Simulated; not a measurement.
# BiLi2Sb2, a composed functional: a self-consistent calculation at fixed positions

Program: an electronic-structure code (development build), plane waves with its own PAW datasets. The cell is a known structure type with other elements put in, then strained and with its atoms displaced. It was generated, and needn't be a real material.

## Input

Lengths are in Å, energies in eV and positions fractional. Keys for the starting density, mixing and convergence are left out.

```yaml
crystal:
  lattice:
    - [-2.050348, 3.41815, 4.372883]
    - [4.175335, 0.043962, 0.00207]
    - [2.12072, 3.420562, -4.340618]
  atoms:
    - { symbol: Bi, position: [0.00158, 0.997321, 0.025828] }
    - { symbol: Li, position: [0.751956, 0.187342, 0.296485] }
    - { symbol: Li, position: [0.26276, 0.727404, 0.737009] }
    - { symbol: Sb, position: [0.692949, 0.52036, 0.698378] }
    - { symbol: Sb, position: [0.278552, 0.470661, 0.286197] }
kpoints:
  mp_grid: { grid: [4, 5, 4], shift: [0.0, 0.0, 0.5] }
magnetization:
  spin_polarized: false
scf:
  occupations: { method: fermi_dirac }
  lower_state_search: "off"
hamiltonian:
  pseudopotentials: { kind: paw }
  xc: { exchange: { rpw86: 0.82, b88: 0.18 }, correlation: vwn5 }
basis:
  ecutwfc: 420
```

## Result

- Free energy: -26167.1361 eV per cell, -5233.4272 eV per atom (its zero depends on the PAW datasets)
- Energy extrapolated to zero smearing: -26167.1049 eV per cell
- Valence electrons: 51
- k-points at the start of the run: 40
- Spin: not polarised

Electrons near each atom are the smooth valence density's integral over a sphere (radii in Å: Bi 1.40, Li 1.40, Sb 1.40). The spheres may overlap, only waves up to 11 Å⁻¹ are summed, and the values aren't ionic charges.

| Atom | Electrons |
|---|---|
| Bi 1 | 13.01 |
| Li 2 | 2.49 |
| Li 3 | 2.45 |
| Sb 4 | 13.22 |
| Sb 5 | 13.31 |

Long-wave Fourier components of the smooth valence density, as its integral over the cell times exp(-iG·r), in electrons:

| h k l | d, Å | Re | Im |
|---|---|---|---|
| 1 0 0 | 5.404 | 5.23 | -0.66 |
| 0 0 1 | 5.355 | 4.14 | -2.13 |
| 1 0 -1 | 4.358 | 29.1 | 2.31 |
| 0 1 0 | 3.766 | -10.6 | -0.28 |
| 1 -1 -1 | 3.764 | -10.8 | 0.96 |
| 0 1 1 | 3.596 | 7.88 | -1.83 |
| 1 -1 0 | 3.530 | 13.9 | 1.54 |
| 1 0 1 | 3.419 | -4.18 | -4.53 |
| 1 1 0 | 2.782 | 12.4 | 1.06 |
| 1 -1 -2 | 2.766 | 12.3 | 1.66 |
| 2 -1 -1 | 2.749 | 17.0 | 0.71 |
| 0 1 -1 | 2.738 | 16.9 | 2.32 |
| 2 0 0 | 2.702 | -10.1 | -2.29 |
| 2 0 -1 | 2.683 | 3.49 | 0.41 |

This state isn't known to be the ground state.
